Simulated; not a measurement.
# Pr2O2I2, PBE: a self-consistent calculation at fixed positions

Program: an electronic-structure code (development build), plane waves with its own PAW datasets. The cell is strained, with displaced atoms. It was generated, and needn't be a real material.

## Input

Lengths are in Å, energies in eV and positions fractional. Keys for the starting density, mixing and convergence are left out.

```yaml
crystal:
  lattice:
    - [4.042014, 0.024769, -0.001848]
    - [0.024769, 4.057074, 0.012365]
    - [-0.004143, 0.027726, 9.038258]
  atoms:
    - { symbol: Pr, position: [0.995652, 0.469047, 0.147557] }
    - { symbol: Pr, position: [0.499593, 0.000192, 0.872028] }
    - { symbol: O, position: [0.975643, 0.964971, 0.996429] }
    - { symbol: O, position: [0.507139, 0.466256, 0.992863] }
    - { symbol: I, position: [0.981511, 0.496554, 0.675062] }
    - { symbol: I, position: [0.482019, 0.03064, 0.315793] }
kpoints:
  mp_grid: { grid: [5, 5, 2], shift: [0.5, 0.5, 0.5] }
magnetization:
  spin_polarized: false
scf:
  occupations: { method: fermi_dirac }
  lower_state_search: "off"
hamiltonian:
  pseudopotentials: { kind: paw }
  xc: pbe
basis:
  ecutwfc: 420
```

## Result

- Free energy: -30039.1014 eV per cell, -5006.5169 eV per atom (its zero depends on the PAW datasets)
- Energy extrapolated to zero smearing: -30038.6340 eV per cell
- Valence electrons: 72
- k-points at the start of the run: 25
- Spin: not polarised

Electrons near each atom are the smooth valence density's integral over a sphere (radii in Å: Pr 1.40, O 0.95, I 1.40). The spheres may overlap, only waves up to 11 Å⁻¹ are summed, and the values aren't ionic charges.

| Atom | Electrons |
|---|---|
| Pr 1 | 10.44 |
| Pr 2 | 10.54 |
| O 3 | 5.68 |
| O 4 | 5.68 |
| I 5 | 15.15 |
| I 6 | 15.20 |

Long-wave Fourier components of the smooth valence density, as its integral over the cell times exp(-iG·r), in electrons:

| h k l | d, Å | Re | Im |
|---|---|---|---|
| 0 0 1 | 9.038 | 13.1 | -0.88 |
| 0 0 2 | 4.519 | -8.67 | 0.04 |
| 0 1 0 | 4.057 | -0.11 | -4.20 |
| 1 0 0 | 4.042 | -0.04 | 1.27 |
| 0 1 1 | 3.710 | -1.51 | -10.4 |
| 0 1 -1 | 3.693 | 4.43 | 10.8 |
| 1 0 -1 | 3.691 | 0.99 | -9.27 |
| 1 0 1 | 3.688 | -3.66 | 11.3 |
| 0 1 2 | 3.028 | 0.83 | 28.4 |
| 1 0 -2 | 3.014 | -2.44 | 27.9 |
| 0 0 3 | 3.013 | 19.0 | 4.45 |
| 1 0 2 | 3.011 | 1.39 | -26.0 |
| 0 1 -2 | 3.010 | 0.35 | -24.5 |
| 1 1 0 | 2.881 | -21.4 | 0.61 |

This state isn't known to be the ground state.
